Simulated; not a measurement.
# Ca4As2, PBE: a self-consistent calculation at fixed positions

Program: an electronic-structure code (development build), plane waves with its own PAW datasets. The cell is a slab in vacuum. It was generated, and needn't be a real material.

## Input

Lengths are in Å, energies in eV and positions fractional. Keys for the starting density, mixing and convergence are left out.

```yaml
crystal:
  lattice:
    - [4.613431, 0.0, 0.0]
    - [2.646272, -8.224453, 0.0]
    - [0.0, 0.0, 14.079872]
  atoms:
    - { symbol: Ca, position: [0.436405, 0.159364, 0.282815] }
    - { symbol: Ca, position: [0.989668, 0.061771, 0.150233] }
    - { symbol: Ca, position: [0.305549, 0.36085, 0.079182] }
    - { symbol: Ca, position: [0.595938, 0.782193, 0.195808] }
    - { symbol: As, position: [0.112877, 0.769941, 0.034957] }
    - { symbol: As, position: [0.82232, 0.40718, 0.262501] }
kpoints:
  mp_grid: { grid: [4, 3, 1], shift: [0.0, 0.5, 0.0] }
magnetization:
  spin_polarized: false
scf:
  occupations: { method: fermi_dirac }
  lower_state_search: "off"
hamiltonian:
  pseudopotentials: { kind: paw }
  xc: pbe
basis:
  ecutwfc: 420
```

## Result

- Free energy: -16978.8550 eV per cell, -2829.8092 eV per atom (its zero depends on the PAW datasets)
- Energy extrapolated to zero smearing: -16978.7417 eV per cell
- Valence electrons: 70
- k-points at the start of the run: 7
- Spin: not polarised

Electrons near each atom are the smooth valence density's integral over a sphere (radii in Å: Ca 1.40, As 1.40). The spheres may overlap, only waves up to 11 Å⁻¹ are summed, and the values aren't ionic charges.

| Atom | Electrons |
|---|---|
| Ca 1 | 8.48 |
| Ca 2 | 8.53 |
| Ca 3 | 8.31 |
| Ca 4 | 8.37 |
| As 5 | 13.78 |
| As 6 | 13.86 |

Long-wave Fourier components of the smooth valence density, as its integral over the cell times exp(-iG·r), in electrons:

| h k l | d, Å | Re | Im |
|---|---|---|---|
| 0 0 1 | 14.080 | 28.6 | -48.7 |
| 0 1 0 | 8.225 | -0.90 | -2.48 |
| 0 1 1 | 7.102 | -7.45 | 12.2 |
| 0 1 -1 | 7.102 | 12.1 | 9.69 |
| 0 0 2 | 7.040 | -14.0 | -21.4 |
| 0 1 2 | 5.348 | 8.36 | 12.5 |
| 0 1 -2 | 5.348 | -3.95 | 21.7 |
| 0 0 3 | 4.693 | 3.90 | 4.94 |
| 1 1 0 | 4.487 | 2.95 | -1.00 |
| 1 0 0 | 4.392 | 7.06 | -1.94 |
| 1 1 1 | 4.275 | -0.97 | 13.7 |
| 1 1 -1 | 4.275 | 18.8 | 7.37 |
| 1 0 1 | 4.192 | 17.1 | -12.3 |
| 1 0 -1 | 4.192 | 2.46 | -12.0 |

This state isn't known to be the ground state.
